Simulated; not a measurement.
# Ba2Br2F2, a composed functional: a self-consistent calculation at fixed positions

Program: an electronic-structure code (development build), plane waves with its own PAW datasets. The cell is strained, with displaced atoms. It was generated, and needn't be a real material.

## Input

Lengths are in Å, energies in eV and positions fractional. Keys for the starting density, mixing and convergence are left out.

```yaml
crystal:
  lattice:
    - [4.549918, 0.012434, 0.000172]
    - [0.012434, 4.58269, -0.006973]
    - [0.000284, -0.01151, 7.512045]
  atoms:
    - { symbol: Ba, position: [0.222566, 0.24642, 0.185715] }
    - { symbol: Ba, position: [0.639732, 0.677155, 0.82529] }
    - { symbol: Br, position: [0.194902, 0.260965, 0.666154] }
    - { symbol: Br, position: [0.827286, 0.768373, 0.403393] }
    - { symbol: F, position: [0.727381, 0.162475, 0.97034] }
    - { symbol: F, position: [0.238313, 0.776536, 0.069586] }
kpoints:
  mp_grid: { grid: [4, 4, 3], shift: [0.5, 0.5, 0.0] }
magnetization:
  spin_polarized: false
scf:
  occupations: { method: gaussian, width: 0.176 }
  lower_state_search: "off"
hamiltonian:
  pseudopotentials: { kind: paw }
  xc: { exchange: pbe, correlation: lda }
basis:
  ecutwfc: 420
```

## Result

- Free energy: -19321.0213 eV per cell, -3220.1702 eV per atom (its zero depends on the PAW datasets)
- Energy extrapolated to zero smearing: -19321.0213 eV per cell
- Valence electrons: 48
- k-points at the start of the run: 24
- Spin: not polarised

Electrons near each atom are the smooth valence density's integral over a sphere (radii in Å: Ba 1.40, Br 1.40, F 0.96). The spheres may overlap, only waves up to 11 Å⁻¹ are summed, and the values aren't ionic charges.

| Atom | Electrons |
|---|---|
| Ba 1 | 7.38 |
| Ba 2 | 7.38 |
| Br 3 | 6.18 |
| Br 4 | 6.15 |
| F 5 | 6.73 |
| F 6 | 6.76 |

Long-wave Fourier components of the smooth valence density, as its integral over the cell times exp(-iG·r), in electrons:

| h k l | d, Å | Re | Im |
|---|---|---|---|
| 0 0 1 | 7.512 | 11.5 | -0.03 |
| 0 1 0 | 4.583 | 2.19 | 0.25 |
| 1 0 0 | 4.550 | 0.73 | -1.58 |
| 0 1 -1 | 3.917 | 1.87 | 1.55 |
| 0 1 1 | 3.907 | 4.00 | -3.45 |
| 1 0 1 | 3.892 | -10.1 | -4.79 |
| 1 0 -1 | 3.892 | 2.21 | 3.09 |
| 0 0 2 | 3.756 | 2.81 | -1.71 |
| 1 1 0 | 3.238 | -1.27 | -0.19 |
| 1 -1 0 | 3.220 | 2.91 | 2.59 |
| 1 1 -1 | 2.975 | 7.67 | 1.13 |
| 1 1 1 | 2.971 | 13.5 | -0.36 |
| 1 -1 1 | 2.962 | -13.3 | 3.76 |
| 1 -1 -1 | 2.957 | -7.76 | -0.14 |

This state isn't known to be the ground state.
